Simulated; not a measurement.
# Pb2Mn2Rh3, r2SCAN: a self-consistent calculation at fixed positions

Program: an electronic-structure code (development build), plane waves with its own PAW datasets. The cell is a crystal's, with a point defect. It was generated, and needn't be a real material.

## Input

Lengths are in Å, energies in eV and positions fractional. Keys for the starting density, mixing and convergence are left out.

```yaml
crystal:
  lattice:
    - [-3.169813, -0.004873, 3.23858]
    - [3.169507, -0.010334, 3.238274]
    - [-0.005461, 6.453113, -0.015206]
  atoms:
    - { symbol: Pb, position: [0.014742, 0.973217, 0.488703] }
    - { symbol: Pb, position: [0.499618, 0.523002, 0.00937] }
    - { symbol: Mn, position: [0.976913, 0.975392, 0.982147] }
    - { symbol: Mn, position: [0.502675, 0.534542, 0.473109] }
    - { symbol: Rh, position: [0.497397, 0.03609, 0.774903] }
    - { symbol: Rh, position: [0.008988, 0.504132, 0.778531] }
    - { symbol: Rh, position: [0.497589, 0.999391, 0.232147] }
kpoints:
  mp_grid: { grid: [4, 4, 3], shift: [0.0, 0.0, 0.5] }
magnetization:
  spin_polarized: false
scf:
  occupations: { method: fermi_dirac }
  lower_state_search: "off"
hamiltonian:
  pseudopotentials: { kind: paw }
  xc: r2scan
basis:
  ecutwfc: 500
```

## Result

- Free energy: -50890.1781 eV per cell, -7270.0254 eV per atom (its zero depends on the PAW datasets)
- Energy extrapolated to zero smearing: -50889.9114 eV per cell
- Valence electrons: 109
- k-points at the start of the run: 26
- Spin: not polarised

Electrons near each atom are the smooth valence density's integral over a sphere (radii in Å: Pb 1.40, Mn 1.40, Rh 1.40). The spheres may overlap, only waves up to 11 Å⁻¹ are summed, and the values aren't ionic charges.

| Atom | Electrons |
|---|---|
| Pb 1 | 12.07 |
| Pb 2 | 12.27 |
| Mn 3 | 14.33 |
| Mn 4 | 14.07 |
| Rh 5 | 16.22 |
| Rh 6 | 16.23 |
| Rh 7 | 16.31 |

Long-wave Fourier components of the smooth valence density, as its integral over the cell times exp(-iG·r), in electrons:

| h k l | d, Å | Re | Im |
|---|---|---|---|
| 0 0 1 | 6.453 | 6.95 | 12.6 |
| 1 0 0 | 4.531 | -13.9 | -0.17 |
| 0 1 0 | 4.530 | 13.5 | 5.18 |
| 0 1 -1 | 3.716 | 2.89 | 8.30 |
| 1 0 -1 | 3.712 | 3.22 | -13.3 |
| 1 0 1 | 3.704 | 4.21 | 17.6 |
| 0 1 1 | 3.700 | 8.71 | -10.8 |
| 1 1 0 | 3.238 | 3.02 | 3.27 |
| 0 0 2 | 3.227 | 4.15 | 11.2 |
| 1 -1 0 | 3.170 | 3.35 | -1.30 |
| 1 1 -1 | 2.900 | -0.78 | 15.6 |
| 1 1 1 | 2.889 | -8.75 | -7.15 |
| 1 -1 1 | 2.847 | -1.75 | -10.7 |
| 1 -1 -1 | 2.843 | -6.43 | 11.5 |

This state isn't known to be the ground state.
